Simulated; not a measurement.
# NbO3Sr, r2SCAN: a self-consistent calculation at fixed positions

Program: an electronic-structure code (development build), plane waves with its own PAW datasets. The cell is a known structure type with other elements put in, at an estimated volume. It was generated, and needn't be a real material.

## Input

Lengths are in Å, energies in eV and positions fractional. Keys for the starting density, mixing and convergence are left out.

```yaml
crystal:
  lattice:
    - [4.14292482, 0.0, 0.0]
    - [0.0, 4.14292482, 0.0]
    - [0.0, 0.0, 4.14292482]
  symmetry: { detect: false, time_reversal: true }
  atoms:
    - { symbol: Nb, position: [0.0, 0.0, 0.0], spin: 1.0 }
    - { symbol: O, position: [0.5, 0.0, 0.0] }
    - { symbol: O, position: [0.0, 0.5, 0.0] }
    - { symbol: O, position: [0.0, 0.0, 0.5] }
    - { symbol: Sr, position: [0.5, 0.5, 0.5] }
kpoints:
  mp_grid: { grid: [4, 4, 4], shift: [0.5, 0.5, 0.5] }
magnetization:
  spin_polarized: true
scf:
  occupations: { method: gaussian, width: 0.015 }
hamiltonian:
  pseudopotentials: { kind: paw }
  xc: r2scan
basis:
  ecutwfc: 500
```

## Result

- Free energy: -9831.9557 eV per cell, -1966.3911 eV per atom (its zero depends on the PAW datasets)
- Energy extrapolated to zero smearing: -9831.9557 eV per cell
- Valence electrons: 41
- k-points at the start of the run: 32
- Spin: collinear
- Total spin moment of the cell: about 0.5 μB

Electrons near each atom are the smooth valence density's integral over a sphere (radii in Å: Nb 1.40, O 0.95, Sr 1.40). The spheres may overlap, only waves up to 11 Å⁻¹ are summed, and the values aren't ionic charges. The spin moments are the program's own, from other spheres that don't overlap.

| Atom | Electrons | Spin moment, μB |
|---|---|---|
| Nb 1 | 11.65 | 0.26 |
| O 2 | 5.73 | -0.01 |
| O 3 | 5.73 | -0.01 |
| O 4 | 5.73 | -0.01 |
| Sr 5 | 7.94 | 0.00 |

Long-wave Fourier components of the smooth valence density, as its integral over the cell times exp(-iG·r), in electrons:

| h k l | d, Å | Re | Im |
|---|---|---|---|
| 0 0 1 | 4.143 | 7.80 | 0.00 |
| 0 1 0 | 4.143 | 7.80 | 0.00 |
| 1 0 0 | 4.143 | 7.80 | 0.00 |
| 0 1 1 | 2.929 | 6.50 | 0.00 |
| 0 1 -1 | 2.929 | 6.48 | 0.00 |
| 1 0 1 | 2.929 | 6.50 | 0.00 |
| 1 0 -1 | 2.929 | 6.48 | 0.00 |
| 1 1 0 | 2.929 | 6.51 | 0.00 |
| 1 -1 0 | 2.929 | 6.48 | 0.00 |
| 1 1 1 | 2.392 | -9.63 | 0.00 |
| 1 1 -1 | 2.392 | -9.64 | 0.00 |
| 1 -1 1 | 2.392 | -9.64 | 0.00 |
| 1 -1 -1 | 2.392 | -9.64 | 0.00 |
| 0 0 2 | 2.071 | 16.0 | 0.00 |

This state isn't known to be the ground state.
